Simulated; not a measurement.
# Hf2Ge2In8Si, r2SCAN: a self-consistent calculation at fixed positions

Program: an electronic-structure code (development build), plane waves with its own PAW datasets. The cell is a crystal's, with a point defect. It was generated, and needn't be a real material.

## Input

Lengths are in Å, energies in eV and positions fractional. Keys for the starting density, mixing and convergence are left out.

```yaml
crystal:
  lattice:
    - [3.78997, -0.00805, -0.078249]
    - [1.911121, -7.689616, 0.131731]
    - [0.215763, 0.235042, -10.300665]
  atoms:
    - { symbol: Hf, position: [0.625384, 0.70774, 0.777905] }
    - { symbol: Hf, position: [0.370216, 0.313677, 0.272484] }
    - { symbol: Ge, position: [0.222275, 0.537517, 0.462686] }
    - { symbol: Ge, position: [0.780679, 0.468213, 0.977864] }
    - { symbol: In, position: [0.993994, 0.971979, 0.742374] }
    - { symbol: In, position: [0.98137, 0.035356, 0.251641] }
    - { symbol: In, position: [0.105775, 0.80925, 0.964979] }
    - { symbol: In, position: [0.890448, 0.19771, 0.453676] }
    - { symbol: In, position: [0.255138, 0.450479, 0.691805] }
    - { symbol: In, position: [0.715939, 0.556223, 0.200513] }
    - { symbol: In, position: [0.429774, 0.20185, 0.994013] }
    - { symbol: In, position: [0.659335, 0.768915, 0.497551] }
    - { symbol: Si, position: [0.943207, 0.266913, 0.861945] }
kpoints:
  mp_grid: { grid: [5, 3, 2], shift: [0.5, 0.0, 0.0] }
magnetization:
  spin_polarized: false
scf:
  occupations: { method: fermi_dirac, width: 0.0173 }
  lower_state_search: "off"
hamiltonian:
  pseudopotentials: { kind: paw }
  xc: r2scan
basis:
  ecutwfc: 500
```

## Result

- Free energy: -85594.8363 eV per cell, -6584.2182 eV per atom (its zero depends on the PAW datasets)
- Energy extrapolated to zero smearing: -85594.8336 eV per cell
- Valence electrons: 188
- k-points at the start of the run: 16
- Spin: not polarised

Electrons near each atom are the smooth valence density's integral over a sphere (radii in Å: Hf 1.40, Ge 1.40, In 1.40, Si 1.40). The spheres may overlap, only waves up to 11 Å⁻¹ are summed, and the values aren't ionic charges.

| Atom | Electrons |
|---|---|
| Hf 1 | 24.12 |
| Hf 2 | 24.22 |
| Ge 3 | 13.20 |
| Ge 4 | 13.61 |
| In 5 | 11.64 |
| In 6 | 11.64 |
| In 7 | 11.58 |
| In 8 | 11.67 |
| In 9 | 11.64 |
| In 10 | 11.66 |
| In 11 | 11.77 |
| In 12 | 11.50 |
| Si 13 | 4.23 |

Long-wave Fourier components of the smooth valence density, as its integral over the cell times exp(-iG·r), in electrons:

| h k l | d, Å | Re | Im |
|---|---|---|---|
| 0 0 1 | 10.286 | 2.26 | 0.52 |
| 0 1 0 | 7.680 | -27.8 | -1.54 |
| 0 1 -1 | 6.292 | 44.7 | -3.44 |
| 0 1 1 | 6.025 | -40.0 | 4.55 |
| 0 0 2 | 5.143 | -18.4 | 22.7 |
| 0 1 -2 | 4.365 | -4.37 | -0.71 |
| 0 1 2 | 4.187 | -0.84 | 2.42 |
| 0 2 0 | 3.840 | -12.2 | 0.13 |
| 1 1 0 | 3.682 | -1.54 | 2.46 |
| 1 0 0 | 3.672 | -5.23 | 5.09 |
| 0 2 -1 | 3.652 | -2.90 | 9.84 |
| 0 2 1 | 3.545 | 1.03 | 1.49 |
| 1 0 1 | 3.516 | -14.9 | 11.0 |
| 1 1 1 | 3.500 | 18.9 | -17.5 |

This state isn't known to be the ground state.
